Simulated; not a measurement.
# Ni2Th, LDA: a self-consistent calculation at fixed positions

Program: an electronic-structure code (development build), plane waves with its own PAW datasets. The cell matches entry 1522563 of the Crystallography Open Database, at 1.036 times its volume per atom.

## Input

Lengths are in Å, energies in eV and positions fractional. Keys for the starting density, mixing and convergence are left out.

```yaml
crystal:
  lattice:
    - [4.00669622, 0.0, 0.0]
    - [-2.00334811, 3.46990011, 0.0]
    - [0.0, 0.0, 3.87516326]
  atoms:
    - { symbol: Ni, position: [0.3333, 0.6667, 0.5] }
    - { symbol: Ni, position: [0.6666, 0.3333, 0.5] }
    - { symbol: Th, position: [0.0, 0.0, 0.0] }
kpoints:
  mp_grid: { grid: [5, 5, 5], shift: [0.0, 0.0, 0.0] }
magnetization:
  spin_polarized: false
scf:
  occupations: { method: gaussian, width: 0.059 }
  lower_state_search: "off"
hamiltonian:
  pseudopotentials: { kind: paw }
  xc: lda
basis:
  ecutwfc: 420
```

## Result

- Free energy: -24420.2421 eV per cell, -8140.0807 eV per atom (its zero depends on the PAW datasets)
- Energy extrapolated to zero smearing: -24420.2387 eV per cell
- Valence electrons: 48
- k-points at the start of the run: 27
- Spin: not polarised

Electrons near each atom are the smooth valence density's integral over a sphere (radii in Å: Ni 1.38, Th 1.40). The spheres may overlap, only waves up to 11 Å⁻¹ are summed, and the values aren't ionic charges.

| Atom | Electrons |
|---|---|
| Ni 1 | 17.91 |
| Ni 2 | 17.91 |
| Th 3 | 8.53 |

Long-wave Fourier components of the smooth valence density, as its integral over the cell times exp(-iG·r), in electrons:

| h k l | d, Å | Re | Im |
|---|---|---|---|
| 0 0 1 | 3.875 | -24.4 | 0.00 |
| 1 0 0 | 3.470 | -9.56 | 0.00 |
| 1 -1 0 | 3.470 | -9.56 | 0.00 |
| 0 1 0 | 3.470 | -9.55 | 0.00 |
| 1 0 1 | 2.585 | 15.2 | 0.00 |
| 1 0 -1 | 2.585 | 15.2 | 0.00 |
| 1 -1 1 | 2.585 | 15.2 | 0.00 |
| 1 -1 -1 | 2.585 | 15.2 | 0.00 |
| 0 1 1 | 2.585 | 15.2 | 0.00 |
| 0 1 -1 | 2.585 | 15.2 | 0.00 |
| 2 -1 0 | 2.003 | 21.9 | 0.01 |
| 1 1 0 | 2.003 | 21.9 | 0.01 |
| 1 -2 0 | 2.003 | 21.9 | 0.01 |
| 0 0 2 | 1.938 | 21.1 | 0.00 |

This state isn't known to be the ground state.
